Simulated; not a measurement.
# AlP, a composed functional: a self-consistent calculation at fixed positions

Program: an electronic-structure code (development build), plane waves with its own PAW datasets. The cell is a known structure type with other elements put in, at an estimated volume, with no exact symmetry. It was generated, and needn't be a real material.

## Input

Lengths are in Å, energies in eV and positions fractional. Keys for the starting density, mixing and convergence are left out.

```yaml
crystal:
  lattice:
    - [0.02357132, 2.76951827, 2.75607214]
    - [2.81278861, -0.00235189, 2.78199435]
    - [2.80079261, 2.78344448, 0.00964511]
  atoms:
    - { symbol: Al, position: [0.996896, 0.019748, 0.988311] }
    - { symbol: P, position: [0.293908, 0.232039, 0.263103] }
kpoints:
  mp_grid: { grid: [6, 6, 6], shift: [0.5, 0.5, 0.0] }
magnetization:
  spin_polarized: false
scf:
  occupations: { method: fermi_dirac }
  lower_state_search: "off"
hamiltonian:
  pseudopotentials: { kind: paw }
  xc:
    exchange: { pbe: { weight: 1.0, kappa: 0.746, mu: 0.1685 } }
    correlation: pbe
basis:
  ecutwfc: 420
```

## Result

- Free energy: -1276.4609 eV per cell, -638.2304 eV per atom (its zero depends on the PAW datasets)
- Energy extrapolated to zero smearing: -1276.4609 eV per cell
- Valence electrons: 8
- k-points at the start of the run: 108
- Spin: not polarised

Electrons near each atom are the smooth valence density's integral over a sphere (radii in Å: Al 1.40, P 1.39). The spheres may overlap, only waves up to 11 Å⁻¹ are summed, and the values aren't ionic charges.

| Atom | Electrons |
|---|---|
| Al 1 | 2.24 |
| P 2 | 4.69 |

Long-wave Fourier components of the smooth valence density, as its integral over the cell times exp(-iG·r), in electrons:

| h k l | d, Å | Re | Im |
|---|---|---|---|
| 0 1 0 | 3.224 | 0.86 | -2.19 |
| 1 1 1 | 3.220 | 1.14 | 2.04 |
| 0 0 1 | 3.206 | 0.43 | -2.08 |
| 1 0 0 | 3.184 | 0.00 | -2.02 |
| 0 1 1 | 2.795 | -1.20 | -0.07 |
| 1 0 1 | 2.778 | -1.08 | 0.57 |
| 1 1 0 | 2.764 | -1.14 | 0.21 |
| 1 2 1 | 1.978 | 0.22 | -0.03 |
| 1 1 2 | 1.974 | 0.14 | -0.08 |
| 1 -1 0 | 1.966 | 0.10 | -0.10 |
| 0 1 -1 | 1.965 | 0.15 | 0.06 |
| 2 1 1 | 1.954 | 0.07 | -0.10 |
| 1 0 -1 | 1.953 | 0.03 | -0.03 |
| 1 2 2 | 1.690 | -0.15 | 0.12 |

This state isn't known to be the ground state.
